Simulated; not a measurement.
# Al4Li9, PBE: a self-consistent calculation at fixed positions

Program: an electronic-structure code (development build), plane waves with its own PAW datasets. The cell matches entry 1563404 of the Crystallography Open Database, at 1.023 times its volume per atom.

## Input

Lengths are in Å, energies in eV and positions fractional. Keys for the starting density, mixing and convergence are left out.

```yaml
crystal:
  lattice:
    - [0.0, 4.538132, 0.0]
    - [9.529463, -2.269066, 0.0]
    - [1.43218, 0.0, -5.274928]
  atoms:
    - { symbol: Al, position: [0.8497, 0.6994, 0.21378] }
    - { symbol: Al, position: [0.1503, 0.3006, 0.78622] }
    - { symbol: Al, position: [0.38538, 0.77076, 0.93571] }
    - { symbol: Al, position: [0.61462, 0.22924, 0.06429] }
    - { symbol: Li, position: [0.0, 0.0, 0.0] }
    - { symbol: Li, position: [0.9144, 0.8288, 0.641] }
    - { symbol: Li, position: [0.0856, 0.1712, 0.359] }
    - { symbol: Li, position: [0.23302, 0.46604, 0.1569] }
    - { symbol: Li, position: [0.76698, 0.53396, 0.8431] }
    - { symbol: Li, position: [0.3081, 0.6162, 0.5235] }
    - { symbol: Li, position: [0.6919, 0.3838, 0.4765] }
    - { symbol: Li, position: [0.45656, 0.91312, 0.3255] }
    - { symbol: Li, position: [0.54344, 0.08688, 0.6745] }
kpoints:
  mp_grid: { grid: [4, 2, 4], shift: [0.5, 0.5, 0.0] }
magnetization:
  spin_polarized: false
scf:
  occupations: { method: fermi_dirac }
  lower_state_search: "off"
hamiltonian:
  pseudopotentials: { kind: paw }
  xc: pbe
basis:
  ecutwfc: 420
```

## Result

- Free energy: -3994.3936 eV per cell, -307.2610 eV per atom (its zero depends on the PAW datasets)
- Energy extrapolated to zero smearing: -3994.3374 eV per cell
- Valence electrons: 39
- k-points at the start of the run: 16
- Spin: not polarised

Electrons near each atom are the smooth valence density's integral over a sphere (radii in Å: Al 1.40, Li 1.40). The spheres may overlap, only waves up to 11 Å⁻¹ are summed, and the values aren't ionic charges.

| Atom | Electrons |
|---|---|
| Al 1 | 1.93 |
| Al 2 | 1.93 |
| Al 3 | 1.93 |
| Al 4 | 1.93 |
| Li 5 | 2.62 |
| Li 6 | 2.67 |
| Li 7 | 2.67 |
| Li 8 | 2.61 |
| Li 9 | 2.61 |
| Li 10 | 2.66 |
| Li 11 | 2.66 |
| Li 12 | 2.61 |
| Li 13 | 2.61 |

Long-wave Fourier components of the smooth valence density, as its integral over the cell times exp(-iG·r), in electrons:

| h k l | d, Å | Re | Im |
|---|---|---|---|
| 0 1 0 | 9.197 | -0.34 | 0.00 |
| 0 0 1 | 5.275 | -0.82 | 0.00 |
| 0 1 1 | 5.202 | -0.24 | 0.00 |
| 0 2 0 | 4.598 | 1.14 | 0.00 |
| 1 0 0 | 4.406 | 0.17 | 0.00 |
| 1 -1 0 | 4.406 | 0.18 | 0.00 |
| 0 1 -1 | 4.132 | 0.97 | 0.00 |
| 0 2 1 | 4.028 | 2.93 | 0.00 |
| 1 1 0 | 3.648 | 0.65 | 0.00 |
| 1 -2 0 | 3.648 | 0.65 | 0.00 |
| 1 0 1 | 3.491 | -1.22 | 0.00 |
| 1 -1 -1 | 3.491 | -1.22 | 0.00 |
| 1 0 -1 | 3.282 | 6.05 | 0.00 |
| 1 -1 1 | 3.282 | 6.05 | 0.00 |

This state isn't known to be the ground state.
